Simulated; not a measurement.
# SiC2H8, PBE: a self-consistent calculation at fixed positions

Program: an electronic-structure code (development build), plane waves with its own PAW datasets. The system is an isolated atom, molecule or cluster in a periodic box.

## Input

Lengths are in Å, energies in eV and positions fractional. Keys for the starting density, mixing and convergence are left out.

```yaml
crystal:
  lattice:
    - [11.887452, 0.0, 0.0]
    - [0.0, 10.503291, 0.0]
    - [0.0, 0.0, 10.477644]
  atoms:
    - { symbol: Si, position: [0.506109028, 0.480292118, 0.543253592] }
    - { symbol: C, position: [0.386821555, 0.552123251, 0.454708249] }
    - { symbol: C, position: [0.62982121, 0.48559016, 0.435908093] }
    - { symbol: H, position: [0.532090273, 0.570565977, 0.64755642] }
    - { symbol: H, position: [0.479086079, 0.351583013, 0.581931493] }
    - { symbol: H, position: [0.310645091, 0.505105075, 0.50745165] }
    - { symbol: H, position: [0.38183653, 0.505499439, 0.360978131] }
    - { symbol: H, position: [0.387295439, 0.648416987, 0.463823655] }
    - { symbol: H, position: [0.614367509, 0.426864783, 0.35244358] }
    - { symbol: H, position: [0.662116222, 0.572156876, 0.420358139] }
    - { symbol: H, position: [0.689354909, 0.421029659, 0.479382935] }
kpoints:
  mp_grid: { grid: [1, 1, 1], shift: [0.0, 0.0, 0.0] }
magnetization:
  spin_polarized: false
scf:
  occupations: { method: fermi_dirac }
  lower_state_search: "off"
hamiltonian:
  pseudopotentials: { kind: paw }
  xc: pbe
basis:
  ecutwfc: 420
```

## Result

- Free energy: -1265.7496 eV per cell, -115.0681 eV per atom (its zero depends on the PAW datasets)
- Energy extrapolated to zero smearing: -1265.7496 eV per cell
- Valence electrons: 20
- k-points at the start of the run: 1
- Spin: not polarised

Electrons near each atom are the smooth valence density's integral over a sphere (radii in Å: Si 1.40, C 1.06, H 0.66). The spheres may overlap, only waves up to 11 Å⁻¹ are summed, and the values aren't ionic charges.

| Atom | Electrons |
|---|---|
| Si 1 | 4.40 |
| C 2 | 4.53 |
| C 3 | 4.66 |
| H 4 | 0.74 |
| H 5 | 0.75 |
| H 6 | 0.78 |
| H 7 | 0.85 |
| H 8 | 0.96 |
| H 9 | 0.87 |
| H 10 | 0.98 |
| H 11 | 0.88 |

Long-wave Fourier components of the smooth valence density, as its integral over the cell times exp(-iG·r), in electrons:

| h k l | d, Å | Re | Im |
|---|---|---|---|
| 1 0 0 | 11.887 | -14.6 | 0.68 |
| 0 1 0 | 10.503 | -17.6 | 0.50 |
| 0 0 1 | 10.478 | -17.0 | -2.60 |
| 1 1 0 | 7.871 | 14.5 | -1.08 |
| 1 -1 0 | 7.871 | 11.0 | -0.54 |
| 1 0 1 | 7.860 | 12.9 | 0.81 |
| 1 0 -1 | 7.860 | 11.6 | -1.50 |
| 0 1 1 | 7.418 | 15.3 | 2.08 |
| 0 1 -1 | 7.418 | 14.6 | -3.04 |
| 1 1 1 | 6.293 | -13.2 | -1.14 |
| 1 1 -1 | 6.293 | -11.4 | 2.67 |
| 1 -1 1 | 6.293 | -9.43 | -0.35 |
| 1 -1 -1 | 6.293 | -8.82 | 0.83 |
| 2 0 0 | 5.944 | 3.57 | -0.31 |

This state isn't known to be the ground state.
